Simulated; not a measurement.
# Ag3Ca3P3, Hartree-Fock: a self-consistent calculation at fixed positions

Program: an electronic-structure code (development build), plane waves with its own PAW datasets. The cell is a known structure type with other elements put in, then strained and with its atoms displaced. It was generated, and needn't be a real material.

## Input

Lengths are in Å, energies in eV and positions fractional. Keys for the starting density, mixing and convergence are left out.

```yaml
crystal:
  lattice:
    - [7.299906, 0.120218, 0.083822]
    - [-3.545841, 6.127233, 0.029197]
    - [0.049684, 0.048668, 4.153113]
  atoms:
    - { symbol: Ag, position: [0.233552, 0.996034, 0.963028] }
    - { symbol: Ag, position: [0.759228, 0.770226, 0.018603] }
    - { symbol: Ag, position: [0.026627, 0.273579, 0.992975] }
    - { symbol: Ca, position: [0.540397, 0.973843, 0.419187] }
    - { symbol: Ca, position: [0.393664, 0.387916, 0.564056] }
    - { symbol: Ca, position: [0.018707, 0.57339, 0.466758] }
    - { symbol: P, position: [0.307515, 0.639754, 0.942141] }
    - { symbol: P, position: [0.672138, 0.342598, 0.025333] }
    - { symbol: P, position: [0.985558, 0.030842, 0.48596] }
kpoints:
  mp_grid: { grid: [2, 2, 3], shift: [0, 0, 0] }
magnetization:
  spin_polarized: false
scf:
  occupations: { method: gaussian, width: 0.0806 }
hamiltonian:
  pseudopotentials: { kind: paw }
  xc: hf
basis:
  ecutwfc: 420
```

## Result

The hybrid ran on the mesh above. Its free energy and density were then corrected to a 3×3×4 mesh, by adding the change that a PBE run showed between the two meshes.

- Free energy: -30229.9392 eV per cell, -3358.8821 eV per atom (its zero depends on the PAW datasets)
- Valence electrons: 102
- k-points at the start of the run: 8
- Spin: not polarised

Electrons near each atom are the smooth valence density's integral over a sphere (radii in Å: Ag 1.40, Ca 1.40, P 1.39). The spheres may overlap, only waves up to 11 Å⁻¹ are summed, and the values aren't ionic charges.

| Atom | Electrons |
|---|---|
| Ag 1 | 18.09 |
| Ag 2 | 18.07 |
| Ag 3 | 18.33 |
| Ca 4 | 8.35 |
| Ca 5 | 8.43 |
| Ca 6 | 8.38 |
| P 7 | 4.78 |
| P 8 | 4.56 |
| P 9 | 4.60 |

Long-wave Fourier components of the smooth valence density, as the integral over the cell of the density times exp(-iG·r), in electrons:

| h k l | d, Å | Re | Im |
|---|---|---|---|
| 1 0 0 | 6.376 | 14.0 | -6.66 |
| 1 -1 0 | 6.195 | 11.5 | 2.60 |
| 0 1 0 | 6.184 | 10.2 | -0.99 |
| 0 0 1 | 4.152 | 28.8 | 0.67 |
| 2 -1 0 | 3.648 | -10.0 | 18.0 |
| 1 1 0 | 3.641 | -19.2 | -14.4 |
| 1 -2 0 | 3.539 | -8.50 | -16.6 |
| 1 0 1 | 3.530 | 23.6 | 0.89 |
| 0 1 1 | 3.483 | 16.2 | -0.68 |
| 1 -1 1 | 3.462 | 17.9 | 5.16 |
| 1 -1 -1 | 3.436 | 12.9 | -3.97 |
| 1 0 -1 | 3.430 | 6.92 | 0.41 |
| 0 1 -1 | 3.411 | 8.80 | 1.98 |
| 2 0 0 | 3.188 | -2.36 | -4.10 |

This state isn't known to be the ground state.
